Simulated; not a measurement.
# Pb3Mg4Ba2, PBE: a self-consistent calculation at fixed positions

Program: an electronic-structure code (development build), plane waves with its own PAW datasets. The cell is a crystal's, with a point defect. It was generated, and needn't be a real material.

## Input

Lengths are in Å, energies in eV and positions fractional. Keys for the starting density, mixing and convergence are left out.

```yaml
crystal:
  lattice:
    - [5.049979, -0.123385, 0.139527]
    - [-0.123385, 5.173302, 0.063098]
    - [0.337934, 0.152822, 11.899542]
  atoms:
    - { symbol: Pb, position: [0.524953, 0.014609, 0.137172] }
    - { symbol: Mg, position: [0.023445, 0.986018, 0.995627] }
    - { symbol: Mg, position: [0.445238, 0.501573, 0.008597] }
    - { symbol: Mg, position: [0.042907, 0.520512, 0.612128] }
    - { symbol: Mg, position: [0.460427, 0.01008, 0.377232] }
    - { symbol: Ba, position: [0.0164, 0.444078, 0.243812] }
    - { symbol: Ba, position: [0.552162, 0.01793, 0.748191] }
    - { symbol: Pb, position: [0.951376, 0.991879, 0.509613] }
    - { symbol: Pb, position: [0.501305, 0.503476, 0.519473] }
kpoints:
  mp_grid: { grid: [4, 4, 2], shift: [0.0, 0.0, 0.5] }
magnetization:
  spin_polarized: false
scf:
  occupations: { method: fermi_dirac }
  lower_state_search: "off"
hamiltonian:
  pseudopotentials: { kind: paw }
  xc: pbe
basis:
  ecutwfc: 420
```

## Result

- Free energy: -55314.4055 eV per cell, -6146.0451 eV per atom (its zero depends on the PAW datasets)
- Energy extrapolated to zero smearing: -55314.3142 eV per cell
- Valence electrons: 102
- k-points at the start of the run: 16
- Spin: not polarised

Electrons near each atom are the smooth valence density's integral over a sphere (radii in Å: Pb 1.40, Mg 1.40, Ba 1.40). The spheres may overlap, only waves up to 11 Å⁻¹ are summed, and the values aren't ionic charges.

| Atom | Electrons |
|---|---|
| Pb 1 | 12.16 |
| Mg 2 | 8.77 |
| Mg 3 | 8.77 |
| Mg 4 | 9.04 |
| Mg 5 | 8.90 |
| Ba 6 | 7.35 |
| Ba 7 | 7.34 |
| Pb 8 | 12.15 |
| Pb 9 | 12.17 |

Long-wave Fourier components of the smooth valence density, as its integral over the cell times exp(-iG·r), in electrons:

| h k l | d, Å | Re | Im |
|---|---|---|---|
| 0 0 1 | 11.883 | -12.6 | -8.45 |
| 0 0 2 | 5.941 | 26.1 | -16.9 |
| 0 1 0 | 5.167 | 11.5 | -1.82 |
| 1 0 0 | 5.039 | -10.6 | -2.04 |
| 0 1 1 | 4.786 | 3.56 | -8.59 |
| 1 0 1 | 4.737 | -7.63 | 3.96 |
| 0 1 -1 | 4.692 | 10.2 | 6.46 |
| 1 0 -1 | 4.547 | -4.33 | -10.3 |
| 0 0 3 | 3.961 | -1.75 | 0.49 |
| 1 0 2 | 3.956 | 3.95 | -6.17 |
| 0 1 2 | 3.952 | -2.03 | 12.8 |
| 0 1 -2 | 3.848 | -3.08 | -4.83 |
| 1 0 -2 | 3.740 | 0.90 | 1.05 |
| 1 -1 0 | 3.700 | -0.19 | 5.67 |

This state isn't known to be the ground state.
